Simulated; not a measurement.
# Ag4Pr2, r2SCAN +U: a self-consistent calculation at fixed positions

Program: an electronic-structure code (development build), plane waves with its own PAW datasets. The cell is a known structure type with other elements put in, at an estimated volume. It was generated, and needn't be a real material.

## Input

Lengths are in Å, energies in eV and positions fractional. Keys for the starting density, mixing and convergence are left out.

```yaml
crystal:
  lattice:
    - [-2.35077007, 3.70129575, 4.03585575]
    - [4.70153915, 0.0, 0.0]
    - [2.35077007, 3.70129575, -4.03585575]
  atoms:
    - { symbol: Ag, position: [0.23, 0.17, 0.89] }
    - { symbol: Ag, position: [0.61, 0.17, 0.27] }
    - { symbol: Ag, position: [0.77, 0.83, 0.11] }
    - { symbol: Ag, position: [0.39, 0.83, 0.73] }
    - { symbol: Pr, position: [0.79, 0.54, 0.71], spin: 2.0 }
    - { symbol: Pr, position: [0.21, 0.46, 0.29], spin: 2.0 }
kpoints:
  mp_grid: { grid: [4, 5, 4], shift: [0.0, 0.0, 0.0] }
magnetization:
  spin_polarized: true
scf:
  occupations: { method: fermi_dirac, width: 0.01 }
hamiltonian:
  pseudopotentials: { kind: paw }
  xc: r2scan
  hubbard:
    projectors: all-electron-ortho-atomic
    sites: [{ species: Pr, l: f, u: 6.69, j: 0.91 }]
basis:
  ecutwfc: 500
```

## Result

- Free energy: -44315.1304 eV per cell, -7385.8551 eV per atom (its zero depends on the PAW datasets)
- Energy extrapolated to zero smearing: -44315.1300 eV per cell
- Valence electrons: 102
- k-points at the start of the run: 42 (the crystal's symmetry wasn't imposed)
- Spin: collinear
- Total spin moment of the cell: about 6.2 μB

Electrons near each atom are the smooth valence density's integral over a sphere (radii in Å: Ag 1.40, Pr 1.40). The spheres may overlap, only waves up to 11 Å⁻¹ are summed, and the values aren't ionic charges. The spin moments are the program's own, from other spheres that don't overlap.

| Atom | Electrons | Spin moment, μB |
|---|---|---|
| Ag 1 | 18.21 | 0.00 |
| Ag 2 | 18.21 | 0.00 |
| Ag 3 | 18.21 | 0.00 |
| Ag 4 | 18.21 | 0.00 |
| Pr 5 | 10.62 | 2.88 |
| Pr 6 | 10.62 | 2.88 |

Long-wave Fourier components of the smooth valence density, as its integral over the cell times exp(-iG·r), in electrons:

| h k l | d, Å | Re | Im |
|---|---|---|---|
| 0 0 1 | 5.456 | 16.6 | 0.00 |
| 1 0 0 | 5.456 | -16.6 | 0.00 |
| 1 -1 -1 | 4.063 | 13.5 | 0.00 |
| 0 1 0 | 4.063 | 13.5 | 0.00 |
| 1 0 -1 | 4.036 | -18.2 | 0.00 |
| 1 0 1 | 3.701 | 27.2 | 0.00 |
| 1 -1 -2 | 2.830 | 20.2 | 0.00 |
| 2 -1 -1 | 2.830 | -20.2 | 0.00 |
| 0 1 -1 | 2.830 | 20.2 | 0.00 |
| 1 1 0 | 2.830 | -20.2 | 0.00 |
| 0 1 2 | 2.736 | 26.5 | 0.00 |
| 2 -1 0 | 2.736 | 26.5 | 0.00 |
| 1 1 1 | 2.736 | 26.6 | 0.00 |
| 1 -1 1 | 2.736 | 26.6 | 0.00 |

This state isn't known to be the ground state. An open f shell has many self-consistent states, and a run often ends in a higher one.
